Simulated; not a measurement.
# CaGe4Os6, r2SCAN: a self-consistent calculation at fixed positions

Program: an electronic-structure code (development build), plane waves with its own PAW datasets. The cell is a crystal's, with a point defect. It was generated, and needn't be a real material.

## Input

Lengths are in Å, energies in eV and positions fractional. Keys for the starting density, mixing and convergence are left out.

```yaml
crystal:
  lattice:
    - [6.925836, -0.006674, 0.059338]
    - [-3.468698, 6.033226, -0.025722]
    - [0.031446, 0.002415, 3.666472]
  atoms:
    - { symbol: Ca, position: [0.017587, 0.986538, 0.033208] }
    - { symbol: Ge, position: [0.781477, 0.177013, 0.437704] }
    - { symbol: Ge, position: [0.415976, 0.207531, 0.4809] }
    - { symbol: Ge, position: [0.779016, 0.591966, 0.494163] }
    - { symbol: Os, position: [0.539038, 0.518983, 0.931149] }
    - { symbol: Os, position: [0.912779, 0.460634, 0.038879] }
    - { symbol: Os, position: [0.486856, 0.03218, 0.968549] }
    - { symbol: Ge, position: [0.354557, 0.672194, 0.997113] }
    - { symbol: Os, position: [0.217653, 0.776335, 0.475933] }
    - { symbol: Os, position: [0.628102, 0.806698, 0.57081] }
    - { symbol: Os, position: [0.139264, 0.357092, 0.532013] }
kpoints:
  mp_grid: { grid: [3, 3, 5], shift: [0.5, 0.5, 0.5] }
magnetization:
  spin_polarized: false
scf:
  occupations: { method: fermi_dirac, width: 0.0495 }
  lower_state_search: "off"
hamiltonian:
  pseudopotentials: { kind: paw }
  xc: r2scan
basis:
  ecutwfc: 500
```

## Result

- Free energy: -87406.8815 eV per cell, -7946.0801 eV per atom (its zero depends on the PAW datasets)
- Energy extrapolated to zero smearing: -87406.8458 eV per cell
- Valence electrons: 162
- k-points at the start of the run: 23
- Spin: not polarised

Electrons near each atom are the smooth valence density's integral over a sphere (radii in Å: Ca 1.40, Ge 1.40, Os 1.40). The spheres may overlap, only waves up to 11 Å⁻¹ are summed, and the values aren't ionic charges.

| Atom | Electrons |
|---|---|
| Ca 1 | 8.75 |
| Ge 2 | 14.36 |
| Ge 3 | 13.80 |
| Ge 4 | 14.48 |
| Os 5 | 16.06 |
| Os 6 | 15.36 |
| Os 7 | 15.61 |
| Ge 8 | 15.28 |
| Os 9 | 15.44 |
| Os 10 | 15.87 |
| Os 11 | 15.28 |

Long-wave Fourier components of the smooth valence density, as its integral over the cell times exp(-iG·r), in electrons:

| h k l | d, Å | Re | Im |
|---|---|---|---|
| 0 1 0 | 6.030 | -14.2 | 6.52 |
| 1 -1 0 | 6.010 | -15.6 | 5.05 |
| 1 0 0 | 6.000 | -18.6 | 2.68 |
| 0 0 1 | 3.666 | -14.2 | 2.36 |
| 1 -2 0 | 3.479 | -4.56 | -2.26 |
| 1 1 0 | 3.474 | -5.45 | -13.6 |
| 2 -1 0 | 3.462 | -2.13 | 8.62 |
| 1 0 1 | 3.150 | -6.42 | -16.9 |
| 1 -1 1 | 3.150 | -9.10 | 10.3 |
| 0 1 1 | 3.134 | -10.5 | 5.57 |
| 0 1 -1 | 3.131 | 1.57 | 11.3 |
| 1 -1 -1 | 3.110 | 1.65 | -8.16 |
| 1 0 -1 | 3.107 | -8.20 | 4.78 |
| 0 2 0 | 3.015 | -2.50 | -12.2 |

This state isn't known to be the ground state.
